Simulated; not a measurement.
# S4Cu2Cr2, r2SCAN +U: a self-consistent calculation at fixed positions

Program: an electronic-structure code (development build), plane waves with its own PAW datasets. The cell matches entry 1525528 of the Crystallography Open Database, at 0.976 times its volume per atom.

## Input

Lengths are in Å, energies in eV and positions fractional. Keys for the starting density, mixing and convergence are left out.

```yaml
crystal:
  lattice:
    - [0.0, 1.99412842, 12.3568828]
    - [-1.72696041, -0.99705429, 12.3568828]
    - [1.72696041, -0.99705429, 12.3568828]
  atoms:
    - { symbol: S, position: [0.3675, 0.3675, 0.3675] }
    - { symbol: S, position: [0.8675, 0.8675, 0.8675] }
    - { symbol: S, position: [0.12895, 0.12895, 0.12895] }
    - { symbol: S, position: [0.62895, 0.62895, 0.62895] }
    - { symbol: Cu, position: [0.42585, 0.42585, 0.42585] }
    - { symbol: Cu, position: [0.92585, 0.92585, 0.92585] }
    - { symbol: Cr, position: [0.0, 0.0, 0.0] }
    - { symbol: Cr, position: [0.5, 0.5, 0.5] }
kpoints:
  mp_grid: { grid: [6, 6, 6], shift: [0.5, 0.5, 0.5] }
magnetization:
  spin_polarized: true
scf:
  occupations: { method: fermi_dirac }
hamiltonian:
  pseudopotentials: { kind: paw }
  xc: r2scan
  hubbard:
    projectors: all-electron-ortho-atomic
    sites:
      - { species: Cr, l: d, u: 4.93, j: 0.88 }
      - { species: Cu, l: d, u: 6.42, j: 0.68 }
basis:
  ecutwfc: 500
```

## Result

- Free energy: -23652.1388 eV per cell, -2956.5173 eV per atom (its zero depends on the PAW datasets)
- Energy extrapolated to zero smearing: -23652.1387 eV per cell
- Valence electrons: 90
- k-points at the start of the run: 108 (the crystal's symmetry wasn't imposed)
- Spin: collinear
- Total spin moment of the cell: about 0.0 μB

Electrons near each atom are the smooth valence density's integral over a sphere (radii in Å: S 1.32, Cu 1.40, Cr 1.40). The spheres may overlap, only waves up to 11 Å⁻¹ are summed, and the values aren't ionic charges. The spin moments are the program's own, from other spheres that don't overlap.

| Atom | Electrons | Spin moment, μB |
|---|---|---|
| S 1 | 5.61 | 0.08 |
| S 2 | 5.61 | -0.08 |
| S 3 | 5.62 | -0.04 |
| S 4 | 5.62 | 0.04 |
| Cu 5 | 18.73 | 0.01 |
| Cu 6 | 18.73 | -0.01 |
| Cr 7 | 13.42 | -2.77 |
| Cr 8 | 13.42 | 2.77 |

Long-wave Fourier components of the smooth valence density, as its integral over the cell times exp(-iG·r), in electrons:

| h k l | d, Å | Re | Im |
|---|---|---|---|
| 2 2 2 | 6.178 | -4.17 | 12.2 |
| 4 4 4 | 3.089 | 31.8 | -20.3 |
| 1 0 1 | 2.953 | 35.0 | 23.3 |
| 1 1 0 | 2.953 | 35.0 | 23.3 |
| 0 1 1 | 2.953 | 35.0 | 23.3 |
| 2 1 1 | 2.847 | 0.20 | 26.9 |
| 1 1 2 | 2.847 | 0.20 | 26.9 |
| 1 2 1 | 2.847 | 0.20 | 26.9 |
| 3 2 3 | 2.513 | 1.02 | -14.2 |
| 3 3 2 | 2.513 | 1.02 | -14.2 |
| 2 3 3 | 2.513 | 1.02 | -14.2 |
| 4 3 3 | 2.328 | 11.8 | -25.8 |
| 3 3 4 | 2.328 | 11.8 | -25.8 |
| 3 4 3 | 2.328 | 11.8 | -25.8 |

This state isn't known to be the ground state.
